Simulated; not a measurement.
# Os2Si2Sm, PBE with spin-orbit coupling: a self-consistent calculation at fixed positions

Program: an electronic-structure code (development build), plane waves with its own PAW datasets. The cell matches entry 1538223 of the Crystallography Open Database, at 1.010 times its volume per atom.

## Input

Lengths are in Å, energies in eV and positions fractional. Keys for the starting density, mixing and convergence are left out.

```yaml
crystal:
  lattice:
    - [-2.08121919, 2.08121919, 4.92199059]
    - [2.08121919, -2.08121919, 4.92199059]
    - [2.08121919, 2.08121919, -4.92199059]
  atoms:
    - { symbol: Os, position: [0.75, 0.25, 0.5], spin: 2, spin_axis: [0.3629, 0.3629, -0.85825] }
    - { symbol: Os, position: [0.25, 0.75, 0.5], spin: 2, spin_axis: [0.3629, 0.3629, -0.85825] }
    - { symbol: Si, position: [0.375, 0.375, 0.0] }
    - { symbol: Si, position: [0.625, 0.625, 0.0] }
    - { symbol: Sm, position: [0.0, 0.0, 0.0], spin: 5, spin_axis: [0.3629, 0.3629, -0.85825] }
kpoints:
  mp_grid: { grid: [5, 5, 6], shift: [0.0, 0.0, 0.5] }
magnetization:
  noncollinear: true
  spin_orbit: true
scf:
  occupations: { method: fermi_dirac }
hamiltonian:
  pseudopotentials: { kind: paw_fr }
  xc: pbe
basis:
  ecutwfc: 420
```

## Result

- Free energy: -32355.4715 eV per cell, -6471.0943 eV per atom (its zero depends on the PAW datasets)
- Energy extrapolated to zero smearing: -32355.3277 eV per cell
- Valence electrons: 56
- k-points at the start of the run: 45
- Spin: spinor wavefunctions
- Total spin moment of the cell: about (-0.1, -0.1, -5.5) μB

Electrons near each atom are the smooth valence density's integral over a sphere (radii in Å: Os 1.40, Si 1.40, Sm 1.40). The spheres may overlap, only waves up to 11 Å⁻¹ are summed, and the values aren't ionic charges. The spin moments are the program's own, under a smooth weight round each atom that overlaps its neighbours', so an atom can show some of a neighbour's spin and they needn't add up to the total.

| Atom | Electrons | Spin moment (x, y, z), μB |
|---|---|---|
| Os 1 | 15.07 | 0.00, 0.00, 0.04 |
| Os 2 | 15.07 | 0.00, 0.00, 0.04 |
| Si 3 | 4.04 | 0.00, 0.00, 0.00 |
| Si 4 | 4.04 | 0.00, 0.00, 0.00 |
| Sm 5 | 13.77 | -0.07, -0.07, -5.09 |

Long-wave Fourier components of the smooth valence density, as its integral over the cell times exp(-iG·r), in electrons:

| h k l | d, Å | Re | Im |
|---|---|---|---|
| 1 1 -1 | 4.922 | -13.4 | 0.00 |
| 0 1 0 | 3.834 | 8.06 | 0.00 |
| 0 1 -1 | 3.834 | 8.06 | 0.00 |
| 1 0 0 | 3.834 | 8.06 | 0.00 |
| 1 0 -1 | 3.834 | 8.06 | 0.00 |
| 0 0 1 | 2.943 | -7.22 | 0.00 |
| 1 -1 0 | 2.943 | -7.22 | 0.00 |
| 1 2 -2 | 2.577 | 8.31 | 0.00 |
| 1 2 -1 | 2.577 | 8.31 | 0.00 |
| 2 1 -2 | 2.577 | 8.31 | 0.00 |
| 2 1 -1 | 2.577 | 8.31 | 0.00 |
| 0 2 -1 | 2.526 | 22.0 | 0.00 |
| 1 1 0 | 2.526 | 21.9 | 0.00 |
| 1 1 -2 | 2.526 | 22.0 | 0.00 |

This state isn't known to be the ground state. An open f shell has many self-consistent states, and a run often ends in a higher one.
